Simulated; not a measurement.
# Er4Mg4, PBE: a self-consistent calculation at fixed positions

Program: an electronic-structure code (development build), plane waves with its own PAW datasets. The cell is strained, with displaced atoms. It was generated, and needn't be a real material.

## Input

Lengths are in Å, energies in eV and positions fractional. Keys for the starting density, mixing and convergence are left out.

```yaml
crystal:
  lattice:
    - [3.763479, 0.08097, -3.766715]
    - [0.06528, 7.543776, -0.096661]
    - [3.799604, -0.015691, 3.80284]
  atoms:
    - { symbol: Er, position: [0.004602, 0.996861, 0.002751] }
    - { symbol: Er, position: [0.013192, 0.505883, 0.98895] }
    - { symbol: Er, position: [0.500736, 0.006446, 0.512814] }
    - { symbol: Er, position: [0.500737, 0.495797, 0.503949] }
    - { symbol: Mg, position: [0.002463, 0.252085, 0.491119] }
    - { symbol: Mg, position: [0.000955, 0.747157, 0.511973] }
    - { symbol: Mg, position: [0.493146, 0.252376, 0.988495] }
    - { symbol: Mg, position: [0.488476, 0.740817, 0.976822] }
kpoints:
  mp_grid: { grid: [4, 3, 4], shift: [0.5, 0.0, 0.0] }
magnetization:
  spin_polarized: false
scf:
  occupations: { method: fermi_dirac }
  lower_state_search: "off"
hamiltonian:
  pseudopotentials: { kind: paw }
  xc: pbe
basis:
  ecutwfc: 420
```

## Result

- Free energy: -56040.4312 eV per cell, -7005.0539 eV per atom (its zero depends on the PAW datasets)
- Energy extrapolated to zero smearing: -56039.3061 eV per cell
- Valence electrons: 128
- k-points at the start of the run: 24
- Spin: not polarised

Electrons near each atom are the smooth valence density's integral over a sphere (radii in Å: Er 1.40, Mg 1.40). The spheres may overlap, only waves up to 11 Å⁻¹ are summed, and the values aren't ionic charges.

| Atom | Electrons |
|---|---|
| Er 1 | 19.98 |
| Er 2 | 20.00 |
| Er 3 | 19.98 |
| Er 4 | 20.00 |
| Mg 5 | 8.97 |
| Mg 6 | 8.97 |
| Mg 7 | 8.97 |
| Mg 8 | 8.97 |

Long-wave Fourier components of the smooth valence density, as the integral over the cell of the density times exp(-iG·r), in electrons:

| h k l | d, Å | Re | Im |
|---|---|---|---|
| 0 1 0 | 7.541 | -0.97 | -0.22 |
| 0 0 1 | 5.376 | -0.06 | 5.07 |
| 1 0 0 | 5.323 | -0.04 | -3.14 |
| 1 1 0 | 4.412 | 0.65 | 3.21 |
| 0 1 -1 | 4.389 | 1.43 | 2.75 |
| 0 1 1 | 4.365 | -1.90 | 1.48 |
| 1 -1 0 | 4.288 | 0.18 | -1.20 |
| 1 0 -1 | 3.784 | 34.5 | -0.29 |
| 1 0 1 | 3.781 | 34.9 | -5.17 |
| 0 2 0 | 3.771 | 34.6 | -1.78 |
| 1 1 -1 | 3.417 | 1.80 | 2.90 |
| 1 1 1 | 3.404 | 0.50 | -1.28 |
| 1 -1 1 | 3.357 | 0.90 | -1.27 |
| 1 -1 -1 | 3.348 | 0.04 | 3.13 |

This state isn't known to be the ground state. Spin polarisation was switched off, and a magnetic state may lie much lower.
